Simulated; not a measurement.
# Zn6P4Au, a composed functional: a self-consistent calculation at fixed positions

Program: an electronic-structure code (development build), plane waves with its own PAW datasets. The cell is a crystal's, with a point defect. It was generated, and needn't be a real material.

## Input

Lengths are in Å, energies in eV and positions fractional. Keys for the starting density, mixing and convergence are left out.

```yaml
crystal:
  lattice:
    - [5.770985, -0.083129, 0.066052]
    - [-0.083129, 6.236781, -0.004357]
    - [0.066052, -0.004357, 5.642396]
  atoms:
    - { symbol: Zn, position: [0.016081, 0.498446, 0.480665] }
    - { symbol: Zn, position: [0.980969, 0.472653, 0.989495] }
    - { symbol: Zn, position: [0.528818, 0.029085, 0.462942] }
    - { symbol: Zn, position: [0.014301, 0.012623, 0.520844] }
    - { symbol: Zn, position: [0.513228, 0.989889, 0.004389] }
    - { symbol: Zn, position: [0.50515, 0.495858, 0.987152] }
    - { symbol: P, position: [0.276321, 0.253773, 0.261274] }
    - { symbol: P, position: [0.282547, 0.749449, 0.750299] }
    - { symbol: P, position: [0.753906, 0.745077, 0.238013] }
    - { symbol: P, position: [0.723766, 0.272417, 0.796782] }
    - { symbol: Au, position: [0.943845, 0.944303, 0.908716] }
kpoints:
  mp_grid: { grid: [3, 3, 3], shift: [0.0, 0.5, 0.5] }
magnetization:
  spin_polarized: false
scf:
  occupations: { method: cold, width: 0.025 }
  lower_state_search: "off"
hamiltonian:
  pseudopotentials: { kind: paw }
  xc: { exchange: r2scan, correlation: pbesol }
basis:
  ecutwfc: 500
```

## Result

- Free energy: -36206.9011 eV per cell, -3291.5365 eV per atom (its zero depends on the PAW datasets)
- Energy extrapolated to zero smearing: -36206.9012 eV per cell
- Valence electrons: 111
- k-points at the start of the run: 14
- Spin: not polarised

Electrons near each atom are the smooth valence density's integral over a sphere (radii in Å: Zn 1.40, P 1.39, Au 1.40). The spheres may overlap, only waves up to 11 Å⁻¹ are summed, and the values aren't ionic charges.

| Atom | Electrons |
|---|---|
| Zn 1 | 11.06 |
| Zn 2 | 11.33 |
| Zn 3 | 11.25 |
| Zn 4 | 11.38 |
| Zn 5 | 11.44 |
| Zn 6 | 11.46 |
| P 7 | 4.60 |
| P 8 | 4.61 |
| P 9 | 4.69 |
| P 10 | 4.89 |
| Au 11 | 18.15 |

Long-wave Fourier components of the smooth valence density, as its integral over the cell times exp(-iG·r), in electrons:

| h k l | d, Å | Re | Im |
|---|---|---|---|
| 0 1 0 | 6.235 | 14.9 | 1.41 |
| 1 0 0 | 5.768 | 13.5 | 8.14 |
| 0 0 1 | 5.641 | 15.2 | 7.61 |
| 1 -1 0 | 4.294 | -4.38 | 1.47 |
| 0 1 -1 | 4.185 | -4.31 | -0.72 |
| 0 1 1 | 4.181 | -10.4 | 10.8 |
| 1 1 0 | 4.177 | -7.32 | 9.47 |
| 1 0 1 | 4.080 | -10.4 | 17.0 |
| 1 0 -1 | 3.987 | -5.83 | -1.31 |
| 1 -1 1 | 3.447 | 9.95 | 2.96 |
| 1 -1 -1 | 3.388 | 10.1 | -2.70 |
| 1 1 1 | 3.383 | 6.01 | 20.9 |
| 1 1 -1 | 3.331 | 11.0 | -16.5 |
| 0 2 0 | 3.118 | 51.7 | 8.56 |

This state isn't known to be the ground state.
